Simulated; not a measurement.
# K4P4NaIn2, r2SCAN: a self-consistent calculation at fixed positions

Program: an electronic-structure code (development build), plane waves with its own PAW datasets. The cell is a crystal's, with a point defect. It was generated, and needn't be a real material.

## Input

Lengths are in Å, energies in eV and positions fractional. Keys for the starting density, mixing and convergence are left out.

```yaml
crystal:
  lattice:
    - [-0.264043, -0.16258, 6.660478]
    - [6.907074, -0.049304, -0.264903]
    - [3.530328, 7.460829, -3.645405]
  atoms:
    - { symbol: K, position: [0.824088, 0.419197, 0.64126] }
    - { symbol: K, position: [0.177518, 0.578167, 0.358781] }
    - { symbol: K, position: [0.670623, 0.060067, 0.35439] }
    - { symbol: K, position: [0.321215, 0.938375, 0.642467] }
    - { symbol: P, position: [0.599416, 0.615099, 0.200518] }
    - { symbol: P, position: [0.394252, 0.397718, 0.79751] }
    - { symbol: P, position: [0.898188, 0.811214, 0.804433] }
    - { symbol: P, position: [0.099589, 0.188347, 0.194046] }
    - { symbol: Na, position: [0.749552, 0.997881, 0.005016] }
    - { symbol: In, position: [0.755804, 0.493354, 0.008128] }
    - { symbol: In, position: [0.240684, 0.496137, 0.001655] }
kpoints:
  mp_grid: { grid: [3, 3, 3], shift: [0.5, 0.0, 0.5] }
magnetization:
  spin_polarized: false
scf:
  occupations: { method: gaussian, width: 0.1731 }
  lower_state_search: "off"
hamiltonian:
  pseudopotentials: { kind: paw }
  xc: r2scan
basis:
  ecutwfc: 500
```

## Result

- Free energy: -21923.5229 eV per cell, -1993.0475 eV per atom (its zero depends on the PAW datasets)
- Energy extrapolated to zero smearing: -21923.4642 eV per cell
- Valence electrons: 91
- k-points at the start of the run: 14
- Spin: not polarised

Electrons near each atom are the smooth valence density's integral over a sphere (radii in Å: K 1.40, P 1.39, Na 1.40, In 1.40). The spheres may overlap, only waves up to 11 Å⁻¹ are summed, and the values aren't ionic charges.

| Atom | Electrons |
|---|---|
| K 1 | 7.83 |
| K 2 | 7.83 |
| K 3 | 7.82 |
| K 4 | 7.83 |
| P 5 | 4.33 |
| P 6 | 4.32 |
| P 7 | 4.30 |
| P 8 | 4.39 |
| Na 9 | 8.28 |
| In 10 | 11.48 |
| In 11 | 11.47 |

Long-wave Fourier components of the smooth valence density, as its integral over the cell times exp(-iG·r), in electrons:

| h k l | d, Å | Re | Im |
|---|---|---|---|
| 0 0 1 | 7.397 | 17.7 | -1.07 |
| 0 1 0 | 6.288 | -16.8 | -0.41 |
| 0 1 1 | 6.205 | -16.3 | -0.42 |
| 1 0 -1 | 6.173 | 0.38 | 7.90 |
| 1 0 0 | 5.947 | 0.91 | 7.75 |
| 1 -1 -1 | 4.980 | -0.12 | 7.82 |
| 1 1 0 | 4.604 | -1.64 | 7.40 |
| 1 -1 -2 | 4.179 | 7.41 | 7.03 |
| 1 -1 0 | 4.084 | -9.41 | 7.71 |
| 1 0 -2 | 4.057 | 0.07 | 7.52 |
| 0 1 -1 | 4.044 | -11.1 | -0.61 |
| 1 1 -1 | 3.993 | -8.72 | 6.86 |
| 0 1 2 | 3.977 | -11.9 | -0.06 |
| 1 0 1 | 3.867 | 1.88 | 7.73 |

This state isn't known to be the ground state.
